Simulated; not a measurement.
# Fe2As2Mn, PBE: a self-consistent calculation at fixed positions

Program: an electronic-structure code (development build), plane waves with its own PAW datasets. The cell is a known structure type with other elements put in, then strained and with its atoms displaced. It was generated, and needn't be a real material.

## Input

Lengths are in Å, energies in eV and positions fractional. Keys for the starting density, mixing and convergence are left out.

```yaml
crystal:
  lattice:
    - [4.158373, 0.062039, -0.050738]
    - [-2.025459, 3.461577, 0.003466]
    - [-0.08135, -0.04055, 6.51068]
  atoms:
    - { symbol: Fe, position: [0.386275, 0.74182, 0.365822] }
    - { symbol: Fe, position: [0.669736, 0.361829, 0.632941] }
    - { symbol: As, position: [0.29748, 0.648716, 0.771539] }
    - { symbol: As, position: [0.720896, 0.352592, 0.225241] }
    - { symbol: Mn, position: [0.986576, 0.979716, 0.004753] }
kpoints:
  mp_grid: { grid: [5, 5, 3], shift: [0.5, 0.5, 0.0] }
magnetization:
  spin_polarized: false
scf:
  occupations: { method: fermi_dirac }
  lower_state_search: "off"
hamiltonian:
  pseudopotentials: { kind: paw }
  xc: pbe
basis:
  ecutwfc: 420
```

## Result

- Free energy: -22568.3294 eV per cell, -4513.6659 eV per atom (its zero depends on the PAW datasets)
- Energy extrapolated to zero smearing: -22568.1100 eV per cell
- Valence electrons: 77
- k-points at the start of the run: 38
- Spin: not polarised

Electrons near each atom are the smooth valence density's integral over a sphere (radii in Å: Fe 1.40, As 1.40, Mn 1.40). The spheres may overlap, only waves up to 11 Å⁻¹ are summed, and the values aren't ionic charges.

| Atom | Electrons |
|---|---|
| Fe 1 | 15.40 |
| Fe 2 | 15.38 |
| As 3 | 14.03 |
| As 4 | 14.08 |
| Mn 5 | 14.03 |

Long-wave Fourier components of the smooth valence density, as its integral over the cell times exp(-iG·r), in electrons:

| h k l | d, Å | Re | Im |
|---|---|---|---|
| 0 0 1 | 6.509 | -2.11 | -0.45 |
| 1 0 0 | 3.619 | -9.40 | 4.07 |
| 1 -1 0 | 3.525 | -14.7 | -1.57 |
| 0 1 0 | 3.491 | -10.5 | 4.42 |
| 0 0 2 | 3.254 | -11.9 | -1.09 |
| 1 0 -1 | 3.201 | 13.2 | -1.59 |
| 1 0 1 | 3.127 | 26.0 | 0.34 |
| 1 -1 -1 | 3.119 | 17.0 | -2.12 |
| 0 1 -1 | 3.092 | 15.0 | 4.88 |
| 1 -1 1 | 3.081 | 15.4 | 3.46 |
| 0 1 1 | 3.061 | 13.1 | -5.94 |
| 1 0 -2 | 2.454 | -5.81 | 3.98 |
| 1 -1 -2 | 2.409 | 40.8 | 1.69 |
| 0 1 -2 | 2.395 | 40.0 | -4.91 |

This state isn't known to be the ground state.
